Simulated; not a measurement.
# Sr2Ge4Au4, PBE: a self-consistent calculation at fixed positions

Program: an electronic-structure code (development build), plane waves with its own PAW datasets. The cell is a slab in vacuum. It was generated, and needn't be a real material.

## Input

Lengths are in Å, energies in eV and positions fractional. Keys for the starting density, mixing and convergence are left out.

```yaml
crystal:
  lattice:
    - [4.539552, 0.0, 0.0]
    - [-0.027958, 4.620659, 0.0]
    - [0.0, 0.0, 20.717981]
  atoms:
    - { symbol: Sr, position: [0.572523, 0.543475, 0.212872] }
    - { symbol: Sr, position: [0.059593, 0.015451, 0.463084] }
    - { symbol: Ge, position: [0.553047, 0.566483, 0.031376] }
    - { symbol: Ge, position: [0.060929, 0.026549, 0.279272] }
    - { symbol: Ge, position: [0.045127, 0.029236, 0.155489] }
    - { symbol: Ge, position: [0.548294, 0.562982, 0.404233] }
    - { symbol: Au, position: [0.062297, 0.537207, 0.094743] }
    - { symbol: Au, position: [0.52968, 0.055071, 0.344572] }
    - { symbol: Au, position: [0.573416, 0.059671, 0.099843] }
    - { symbol: Au, position: [0.081747, 0.551574, 0.342538] }
kpoints:
  mp_grid: { grid: [4, 4, 1], shift: [0.0, 0.0, 0.0] }
magnetization:
  spin_polarized: false
scf:
  occupations: { method: fermi_dirac }
  lower_state_search: "off"
hamiltonian:
  pseudopotentials: { kind: paw }
  xc: pbe
basis:
  ecutwfc: 420
```

## Result

- Free energy: -76868.0104 eV per cell, -7686.8010 eV per atom (its zero depends on the PAW datasets)
- Energy extrapolated to zero smearing: -76867.9382 eV per cell
- Valence electrons: 152
- k-points at the start of the run: 10
- Spin: not polarised

Electrons near each atom are the smooth valence density's integral over a sphere (radii in Å: Sr 1.40, Ge 1.40, Au 1.40). The spheres may overlap, only waves up to 11 Å⁻¹ are summed, and the values aren't ionic charges.

| Atom | Electrons |
|---|---|
| Sr 1 | 8.02 |
| Sr 2 | 7.99 |
| Ge 3 | 12.71 |
| Ge 4 | 13.01 |
| Ge 5 | 13.09 |
| Ge 6 | 12.97 |
| Au 7 | 17.91 |
| Au 8 | 17.95 |
| Au 9 | 17.93 |
| Au 10 | 17.95 |

Long-wave Fourier components of the smooth valence density, as its integral over the cell times exp(-iG·r), in electrons:

| h k l | d, Å | Re | Im |
|---|---|---|---|
| 0 0 1 | 20.718 | 10.1 | -100 |
| 0 0 2 | 10.359 | -1.96 | -0.71 |
| 0 0 3 | 6.906 | 21.1 | -50.3 |
| 0 0 4 | 5.179 | -38.5 | -31.4 |
| 0 1 0 | 4.621 | 0.87 | 4.02 |
| 1 0 0 | 4.540 | -1.30 | -3.44 |
| 0 1 1 | 4.510 | -5.97 | -7.97 |
| 0 1 -1 | 4.510 | -5.77 | 7.37 |
| 1 0 1 | 4.434 | -7.87 | 0.35 |
| 1 0 -1 | 4.434 | 2.33 | 11.5 |
| 0 1 2 | 4.220 | -21.7 | -0.24 |
| 0 1 -2 | 4.220 | -13.4 | 12.0 |
| 1 0 2 | 4.158 | -11.8 | -1.74 |
| 1 0 -2 | 4.158 | -20.3 | 15.7 |

This state isn't known to be the ground state.
